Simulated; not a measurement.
# Mg2Mo2N4, PBE +U with spin-orbit coupling: a self-consistent calculation at fixed positions

Program: an electronic-structure code (development build), plane waves with its own PAW datasets. The cell is strained, with displaced atoms. It was generated, and needn't be a real material.

## Input

Lengths are in Å, energies in eV and positions fractional. Keys for the starting density, mixing and convergence are left out.

```yaml
crystal:
  lattice:
    - [2.950924, -0.110608, -0.03933]
    - [-1.571247, 2.546337, -0.033451]
    - [-0.142553, -0.222301, 10.558989]
  atoms:
    - { symbol: Mg, position: [0.017728, 0.995473, 0.001272] }
    - { symbol: Mg, position: [0.008315, 0.002746, 0.497675] }
    - { symbol: Mo, position: [0.340445, 0.671991, 0.760163], spin: 2, spin_axis: [-0.0135, -0.02105, 0.99969] }
    - { symbol: Mo, position: [0.670708, 0.295549, 0.243587], spin: 2, spin_axis: [-0.0135, -0.02105, 0.99969] }
    - { symbol: "N", position: [0.338977, 0.66315, 0.139397] }
    - { symbol: "N", position: [0.665528, 0.341637, 0.633197] }
    - { symbol: "N", position: [0.347608, 0.696642, 0.359659] }
    - { symbol: "N", position: [0.669165, 0.314677, 0.855354] }
kpoints:
  mp_grid: { grid: [7, 7, 2], shift: [0.5, 0.5, 0.0] }
magnetization:
  noncollinear: true
  spin_orbit: true
scf:
  occupations: { method: fermi_dirac }
hamiltonian:
  pseudopotentials: { kind: paw_fr }
  xc: pbe
  hubbard:
    sites: [{ species: Mo, l: d, u_eff: 2.61 }]
    projectors: all-electron-ortho-atomic
basis:
  ecutwfc: 420
```

## Result

- Free energy: -15296.2383 eV per cell, -1912.0298 eV per atom (its zero depends on the PAW datasets)
- Energy extrapolated to zero smearing: -15296.2305 eV per cell
- Valence electrons: 68
- k-points at the start of the run: 98
- Spin: spinor wavefunctions, with every site's spin moment under 0.01 μB

Electrons near each atom are the smooth valence density's integral over a sphere (radii in Å: Mg 1.40, Mo 1.40, N 1.02). The spheres may overlap, only waves up to 11 Å⁻¹ are summed, and the values aren't ionic charges.

| Atom | Electrons |
|---|---|
| Mg 1 | 9.48 |
| Mg 2 | 9.53 |
| Mo 3 | 13.69 |
| Mo 4 | 13.75 |
| N 5 | 5.23 |
| N 6 | 4.99 |
| N 7 | 5.11 |
| N 8 | 5.30 |

Eigenvalues of the Hubbard occupation matrices (spin and orbital together):

- Mo 3 4d: 0.39 0.39 0.40 0.40 0.48 0.48 0.50 0.50 0.64 0.64
- Mo 4 4d: 0.38 0.38 0.41 0.41 0.46 0.46 0.53 0.53 0.64 0.64

Long-wave Fourier components of the smooth valence density, as the integral over the cell of the density times exp(-iG·r), in electrons:

| h k l | d, Å | Re | Im |
|---|---|---|---|
| 0 0 1 | 10.549 | 1.11 | -0.27 |
| 0 0 2 | 5.274 | -8.26 | 0.50 |
| 0 0 3 | 3.516 | -3.12 | -0.31 |
| 0 0 4 | 2.637 | 14.8 | -1.34 |
| 1 -1 0 | 2.622 | -1.09 | -0.01 |
| 1 -1 -1 | 2.546 | 1.88 | -1.20 |
| 1 -1 1 | 2.543 | -2.78 | 1.17 |
| 0 1 0 | 2.484 | 3.21 | -0.25 |
| 1 0 0 | 2.451 | 0.76 | -0.66 |
| 0 1 -1 | 2.442 | 3.03 | 1.69 |
| 1 0 -1 | 2.412 | -3.06 | -0.42 |
| 0 1 1 | 2.394 | -3.53 | -1.20 |
| 1 0 1 | 2.364 | 2.63 | -0.89 |
| 1 -1 -2 | 2.351 | 21.4 | -1.37 |

This state isn't known to be the ground state.
